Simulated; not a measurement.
# Pt4Ge8, r2SCAN: a self-consistent calculation at fixed positions

Program: an electronic-structure code (development build), plane waves with its own PAW datasets. The cell is a known structure type with other elements put in, at an estimated volume. It was generated, and needn't be a real material.

## Input

Lengths are in Å, energies in eV and positions fractional. Keys for the starting density, mixing and convergence are left out.

```yaml
crystal:
  lattice:
    - [5.63377, 0.0, 0.0]
    - [0.0, 5.63377, 0.0]
    - [0.0, 0.0, 5.63377]
  atoms:
    - { symbol: Pt, position: [0.0, 0.0, 0.0] }
    - { symbol: Pt, position: [0.5, 0.0, 0.5] }
    - { symbol: Pt, position: [0.5, 0.5, 0.0] }
    - { symbol: Pt, position: [0.0, 0.5, 0.5] }
    - { symbol: Ge, position: [0.394, 0.394, 0.394] }
    - { symbol: Ge, position: [0.106, 0.606, 0.894] }
    - { symbol: Ge, position: [0.894, 0.106, 0.606] }
    - { symbol: Ge, position: [0.606, 0.894, 0.106] }
    - { symbol: Ge, position: [0.606, 0.606, 0.606] }
    - { symbol: Ge, position: [0.894, 0.394, 0.106] }
    - { symbol: Ge, position: [0.106, 0.894, 0.394] }
    - { symbol: Ge, position: [0.394, 0.106, 0.894] }
kpoints:
  mp_grid: { grid: [3, 3, 3], shift: [0.0, 0.0, 0.0] }
magnetization:
  spin_polarized: false
scf:
  occupations: { method: methfessel_paxton, width: 0.0721 }
  lower_state_search: "off"
hamiltonian:
  pseudopotentials: { kind: paw }
  xc: r2scan
basis:
  ecutwfc: 500
```

## Result

- Free energy: -84565.1420 eV per cell, -7047.0952 eV per atom (its zero depends on the PAW datasets)
- Energy extrapolated to zero smearing: -84565.1386 eV per cell
- Valence electrons: 184
- k-points at the start of the run: 4
- Spin: not polarised

Electrons near each atom are the smooth valence density's integral over a sphere (radii in Å: Pt 1.40, Ge 1.40). The spheres may overlap, only waves up to 11 Å⁻¹ are summed, and the values aren't ionic charges.

| Atom | Electrons |
|---|---|
| Pt 1 | 17.68 |
| Pt 2 | 17.68 |
| Pt 3 | 17.68 |
| Pt 4 | 17.68 |
| Ge 5 | 13.78 |
| Ge 6 | 13.78 |
| Ge 7 | 13.78 |
| Ge 8 | 13.78 |
| Ge 9 | 13.78 |
| Ge 10 | 13.78 |
| Ge 11 | 13.78 |
| Ge 12 | 13.78 |

Long-wave Fourier components of the smooth valence density, as the integral over the cell of the density times exp(-iG·r), in electrons:

| h k l | d, Å | Re | Im |
|---|---|---|---|
| 1 1 1 | 3.253 | 7.31 | 0.00 |
| 1 1 -1 | 3.253 | 7.31 | 0.00 |
| 1 -1 1 | 3.253 | 7.31 | 0.00 |
| 1 -1 -1 | 3.253 | 7.31 | 0.00 |
| 0 0 2 | 2.817 | 58.8 | 0.00 |
| 0 2 0 | 2.817 | 58.8 | 0.00 |
| 2 0 0 | 2.817 | 58.8 | 0.00 |
| 0 2 1 | 2.519 | 41.7 | 0.00 |
| 0 2 -1 | 2.519 | -41.7 | 0.00 |
| 1 0 2 | 2.519 | 41.7 | 0.00 |
| 1 0 -2 | 2.519 | -41.7 | 0.00 |
| 2 1 0 | 2.519 | 41.7 | 0.00 |
| 2 -1 0 | 2.519 | -41.7 | 0.00 |
| 1 1 2 | 2.300 | -30.6 | 0.00 |

This state isn't known to be the ground state.
